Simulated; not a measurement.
# C4O4, a composed functional: a self-consistent calculation at fixed positions

Program: an electronic-structure code (development build), plane waves with its own PAW datasets. The cell is strained, with displaced atoms. It was generated, and needn't be a real material.

## Input

Lengths are in Å, energies in eV and positions fractional. Keys for the starting density, mixing and convergence are left out.

```yaml
crystal:
  lattice:
    - [5.65338334, -0.06448958, 0.00592135]
    - [-0.06448958, 5.63024026, -0.04856568]
    - [0.00592135, -0.04856568, 5.55024977]
  atoms:
    - { symbol: C, position: [0.95511399, 0.94894348, 0.95668559] }
    - { symbol: C, position: [0.54336154, 0.04962312, 0.44538624] }
    - { symbol: C, position: [0.43144273, 0.5347342, 0.0319343] }
    - { symbol: C, position: [0.02180281, 0.48044396, 0.55797035] }
    - { symbol: O, position: [0.08318816, 0.07536507, 0.07205211] }
    - { symbol: O, position: [0.40698456, 0.91426645, 0.58627307] }
    - { symbol: O, position: [0.56866569, 0.41790936, 0.94005027] }
    - { symbol: O, position: [0.95322234, 0.58742492, 0.45464566] }
kpoints:
  mp_grid: { grid: [3, 3, 3], shift: [0.0, 0.0, 0.5] }
magnetization:
  spin_polarized: false
scf:
  occupations: { method: cold, width: 0.0393 }
  lower_state_search: "off"
hamiltonian:
  pseudopotentials: { kind: paw }
  xc: { exchange: { rpw86: 0.36, pbe: 0.64 }, correlation: lda }
basis:
  ecutwfc: 420
```

## Result

- Free energy: -3328.7620 eV per cell, -416.0952 eV per atom (its zero depends on the PAW datasets)
- Energy extrapolated to zero smearing: -3328.7620 eV per cell
- Valence electrons: 40
- k-points at the start of the run: 14
- Spin: not polarised

Electrons near each atom are the smooth valence density's integral over a sphere (radii in Å: C 1.06, O 0.95). The spheres may overlap, only waves up to 11 Å⁻¹ are summed, and the values aren't ionic charges.

| Atom | Electrons |
|---|---|
| C 1 | 4.44 |
| C 2 | 3.75 |
| C 3 | 4.67 |
| C 4 | 6.00 |
| O 5 | 5.89 |
| O 6 | 5.64 |
| O 7 | 5.98 |
| O 8 | 6.45 |

Long-wave Fourier components of the smooth valence density, as its integral over the cell times exp(-iG·r), in electrons:

| h k l | d, Å | Re | Im |
|---|---|---|---|
| 1 0 0 | 5.652 | 0.83 | -1.97 |
| 0 1 0 | 5.628 | -0.17 | 0.79 |
| 0 0 1 | 5.550 | 0.32 | 1.29 |
| 1 -1 0 | 4.035 | -0.98 | -5.88 |
| 0 1 -1 | 3.986 | 1.34 | -5.55 |
| 1 0 1 | 3.964 | -1.54 | -3.84 |
| 1 0 -1 | 3.956 | -1.35 | 3.78 |
| 1 1 0 | 3.944 | 0.51 | -3.24 |
| 0 1 1 | 3.918 | -0.49 | -7.09 |
| 1 -1 1 | 3.285 | 22.2 | -1.62 |
| 1 -1 -1 | 3.242 | 21.2 | 2.79 |
| 1 1 -1 | 3.231 | 19.5 | -0.51 |
| 1 1 1 | 3.198 | 21.0 | 0.35 |
| 2 0 0 | 2.826 | 16.4 | 0.38 |

This state isn't known to be the ground state.
